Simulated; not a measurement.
# Zn2Br4, a composed functional: a self-consistent calculation at fixed positions

Program: an electronic-structure code (development build), plane waves with its own PAW datasets. The cell is strained, with displaced atoms. It was generated, and needn't be a real material.

## Input

Lengths are in Å, energies in eV and positions fractional. Keys for the starting density, mixing and convergence are left out.

```yaml
crystal:
  lattice:
    - [5.773083, 3.391103, -0.035958]
    - [-1.951931, 3.438856, 0.075807]
    - [-0.075218, -2.19658, 5.96389]
  atoms:
    - { symbol: Zn, position: [0.993345, 0.018952, 0.023315] }
    - { symbol: Zn, position: [0.472975, 0.564397, 0.003883] }
    - { symbol: Br, position: [0.133102, 0.390739, 0.767099] }
    - { symbol: Br, position: [0.611334, 0.854592, 0.774571] }
    - { symbol: Br, position: [0.403647, 0.145011, 0.269374] }
    - { symbol: Br, position: [0.868098, 0.662044, 0.2405] }
kpoints:
  mp_grid: { grid: [3, 5, 3], shift: [0.5, 0.5, 0.0] }
magnetization:
  spin_polarized: false
scf:
  occupations: { method: gaussian, width: 0.0553 }
  lower_state_search: "off"
hamiltonian:
  pseudopotentials: { kind: paw }
  xc: { exchange: r2scan, correlation: pbe }
basis:
  ecutwfc: 500
```

## Result

- Free energy: -17825.5237 eV per cell, -2970.9206 eV per atom (its zero depends on the PAW datasets)
- Energy extrapolated to zero smearing: -17825.5237 eV per cell
- Valence electrons: 52
- k-points at the start of the run: 23
- Spin: not polarised

Electrons near each atom are the smooth valence density's integral over a sphere (radii in Å: Zn 1.40, Br 1.40). The spheres may overlap, only waves up to 11 Å⁻¹ are summed, and the values aren't ionic charges.

| Atom | Electrons |
|---|---|
| Zn 1 | 10.82 |
| Zn 2 | 11.06 |
| Br 3 | 6.12 |
| Br 4 | 6.16 |
| Br 5 | 6.11 |
| Br 6 | 6.14 |

Long-wave Fourier components of the smooth valence density, as its integral over the cell times exp(-iG·r), in electrons:

| h k l | d, Å | Re | Im |
|---|---|---|---|
| 1 0 0 | 6.568 | -1.32 | -0.97 |
| 0 0 1 | 5.992 | 22.2 | -1.85 |
| 1 0 -1 | 4.928 | -0.88 | 0.38 |
| 1 0 1 | 4.053 | 1.56 | -1.59 |
| 0 1 0 | 3.797 | 0.38 | 3.50 |
| 0 1 -1 | 3.709 | 0.62 | 5.48 |
| 1 1 -1 | 3.348 | 14.7 | -1.30 |
| 1 -1 0 | 3.346 | 16.8 | 6.31 |
| 2 0 0 | 3.284 | 18.0 | 3.48 |
| 1 1 0 | 3.232 | 4.25 | -1.30 |
| 2 0 -1 | 3.148 | 4.08 | 4.68 |
| 1 -1 1 | 3.124 | 3.75 | 4.96 |
| 0 0 2 | 2.996 | 5.36 | -1.01 |
| 1 0 -2 | 2.950 | -0.24 | 1.78 |

This state isn't known to be the ground state.
